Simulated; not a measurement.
# Mg4C4O12, r2SCAN: a self-consistent calculation at fixed positions

Program: an electronic-structure code (development build), plane waves with its own PAW datasets. The cell is a crystal's, with a point defect. It was generated, and needn't be a real material. It carries a charge of -1 e.

## Input

Lengths are in Å, energies in eV and positions fractional. Keys for the starting density, mixing and convergence are left out.

```yaml
crystal:
  lattice:
    - [7.059669, 4.05074, -0.054714]
    - [-2.352095, 4.048787, -0.007861]
    - [-2.378054, 1.324769, 5.054323]
  atoms:
    - { symbol: Mg, position: [0.991919, 0.982536, 0.002197] }
    - { symbol: Mg, position: [0.499986, 0.493456, 0.989598] }
    - { symbol: Mg, position: [0.236807, 0.253614, 0.484616] }
    - { symbol: Mg, position: [0.762916, 0.755729, 0.506157] }
    - { symbol: C, position: [0.125966, 0.619407, 0.742338] }
    - { symbol: C, position: [0.616455, 0.114958, 0.723432] }
    - { symbol: C, position: [0.382366, 0.877013, 0.259532] }
    - { symbol: O, position: [0.861436, 0.410249, 0.229093] }
    - { symbol: O, position: [0.268847, 0.494087, 0.737009] }
    - { symbol: O, position: [0.76621, 0.008935, 0.759371] }
    - { symbol: O, position: [0.118915, 0.913498, 0.721942] }
    - { symbol: C, position: [0.62693, 0.403216, 0.774779] }
    - { symbol: O, position: [0.484432, 0.980959, 0.754793] }
    - { symbol: O, position: [0.982474, 0.501225, 0.739578] }
    - { symbol: O, position: [0.23953, 0.990801, 0.255842] }
    - { symbol: O, position: [0.734709, 0.472069, 0.268865] }
    - { symbol: O, position: [0.361238, 0.594714, 0.248568] }
    - { symbol: O, position: [0.867361, 0.129711, 0.258844] }
    - { symbol: O, position: [0.027179, 0.519923, 0.261318] }
    - { symbol: O, position: [0.498454, 0.020719, 0.234686] }
kpoints:
  mp_grid: { grid: [3, 4, 4], shift: [0.0, 0.5, 0.5] }
magnetization:
  spin_polarized: false
scf:
  occupations: { method: fermi_dirac }
  lower_state_search: "off"
hamiltonian:
  pseudopotentials: { kind: paw }
  xc: r2scan
total_charge: -1
basis:
  ecutwfc: 500
```

## Result

- Free energy: -15518.6279 eV per cell, -775.9314 eV per atom (its zero depends on the PAW datasets)
- Energy extrapolated to zero smearing: -15518.5674 eV per cell
- Valence electrons: 129
- k-points at the start of the run: 24
- Spin: not polarised

Electrons near each atom are the smooth valence density's integral over a sphere (radii in Å: Mg 1.40, C 1.06, O 0.95). The spheres may overlap, only waves up to 11 Å⁻¹ are summed, and the values aren't ionic charges.

| Atom | Electrons |
|---|---|
| Mg 1 | 9.34 |
| Mg 2 | 9.69 |
| Mg 3 | 9.65 |
| Mg 4 | 9.40 |
| C 5 | 5.65 |
| C 6 | 5.75 |
| C 7 | 6.34 |
| O 8 | 6.86 |
| O 9 | 5.99 |
| O 10 | 6.10 |
| O 11 | 5.98 |
| C 12 | 3.99 |
| O 13 | 6.07 |
| O 14 | 6.03 |
| O 15 | 6.08 |
| O 16 | 6.38 |
| O 17 | 5.95 |
| O 18 | 6.15 |
| O 19 | 5.82 |
| O 20 | 6.22 |

Long-wave Fourier components of the smooth valence density, as the integral over the cell of the density times exp(-iG·r), in electrons:

| h k l | d, Å | Re | Im |
|---|---|---|---|
| 1 0 0 | 7.833 | 3.55 | -0.08 |
| 0 0 1 | 5.049 | -1.82 | -3.83 |
| 1 0 -1 | 4.892 | -3.67 | 2.33 |
| 0 1 0 | 4.253 | -0.93 | -0.53 |
| 0 1 1 | 4.242 | -4.24 | 3.67 |
| 1 -1 -1 | 3.933 | 3.48 | -5.58 |
| 1 1 0 | 3.921 | 0.17 | 0.48 |
| 2 0 0 | 3.917 | -1.36 | 5.56 |
| 1 0 1 | 3.800 | -2.39 | 1.45 |
| 2 0 -1 | 3.605 | 9.31 | -1.23 |
| 1 -1 0 | 3.578 | 2.10 | -0.40 |
| 1 1 1 | 3.557 | 5.14 | -0.87 |
| 2 -1 -1 | 3.066 | -2.22 | 1.31 |
| 2 1 0 | 3.051 | 1.47 | 0.39 |

This state isn't known to be the ground state.
